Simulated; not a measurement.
# MnScCs2F6, a composed functional: a self-consistent calculation at fixed positions

Program: an electronic-structure code (development build), plane waves with its own PAW datasets. The cell is a known structure type with other elements put in, at an estimated volume. It was generated, and needn't be a real material.

## Input

Lengths are in Å, energies in eV and positions fractional. Keys for the starting density, mixing and convergence are left out.

```yaml
crystal:
  lattice:
    - [0.0, 4.41628764, 4.41628764]
    - [4.41628764, 0.0, 4.41628764]
    - [4.41628764, 4.41628764, 0.0]
  atoms:
    - { symbol: Mn, position: [0.0, 0.0, 0.0] }
    - { symbol: Sc, position: [0.5, 0.5, 0.5] }
    - { symbol: Cs, position: [0.25, 0.25, 0.25] }
    - { symbol: Cs, position: [0.75, 0.75, 0.75] }
    - { symbol: F, position: [0.213, 0.213, 0.787] }
    - { symbol: F, position: [0.787, 0.787, 0.213] }
    - { symbol: F, position: [0.787, 0.213, 0.213] }
    - { symbol: F, position: [0.213, 0.787, 0.787] }
    - { symbol: F, position: [0.213, 0.787, 0.213] }
    - { symbol: F, position: [0.787, 0.213, 0.787] }
kpoints:
  mp_grid: { grid: [4, 4, 4], shift: [0.0, 0.0, 0.0] }
magnetization:
  spin_polarized: false
scf:
  occupations: { method: fermi_dirac, width: 0.0391 }
  lower_state_search: "off"
hamiltonian:
  pseudopotentials: { kind: paw }
  xc:
    exchange: { pbe: { weight: 1.0, kappa: 0.526, mu: 0.2212 } }
    correlation: pbesol
basis:
  ecutwfc: 420
```

## Result

- Free energy: -22237.8041 eV per cell, -2223.7804 eV per atom (its zero depends on the PAW datasets)
- Energy extrapolated to zero smearing: -22237.7769 eV per cell
- Valence electrons: 86
- k-points at the start of the run: 8
- Spin: not polarised

Electrons near each atom are the smooth valence density's integral over a sphere (radii in Å: Mn 1.40, Sc 1.40, Cs 1.40, F 0.96). The spheres may overlap, only waves up to 11 Å⁻¹ are summed, and the values aren't ionic charges.

| Atom | Electrons |
|---|---|
| Mn 1 | 15.94 |
| Sc 2 | 9.30 |
| Cs 3 | 6.69 |
| Cs 4 | 6.69 |
| F 5 | 6.71 |
| F 6 | 6.71 |
| F 7 | 6.71 |
| F 8 | 6.71 |
| F 9 | 6.71 |
| F 10 | 6.71 |

Long-wave Fourier components of the smooth valence density, as its integral over the cell times exp(-iG·r), in electrons:

| h k l | d, Å | Re | Im |
|---|---|---|---|
| 0 0 1 | 5.099 | 13.3 | 0.00 |
| 0 1 0 | 5.099 | 13.3 | 0.00 |
| 1 0 0 | 5.099 | 13.3 | 0.00 |
| 1 1 1 | 5.099 | 13.3 | 0.00 |
| 0 1 1 | 4.416 | 23.9 | 0.00 |
| 1 0 1 | 4.416 | 23.9 | 0.00 |
| 1 1 0 | 4.416 | 23.9 | 0.00 |
| 0 1 -1 | 3.123 | 14.7 | 0.00 |
| 1 0 -1 | 3.123 | 14.7 | 0.00 |
| 1 1 2 | 3.123 | 14.7 | 0.00 |
| 1 2 1 | 3.123 | 14.7 | 0.00 |
| 1 -1 0 | 3.123 | 14.7 | 0.00 |
| 2 1 1 | 3.123 | 14.7 | 0.00 |
| 0 1 2 | 2.663 | 1.96 | 0.00 |

This state isn't known to be the ground state.
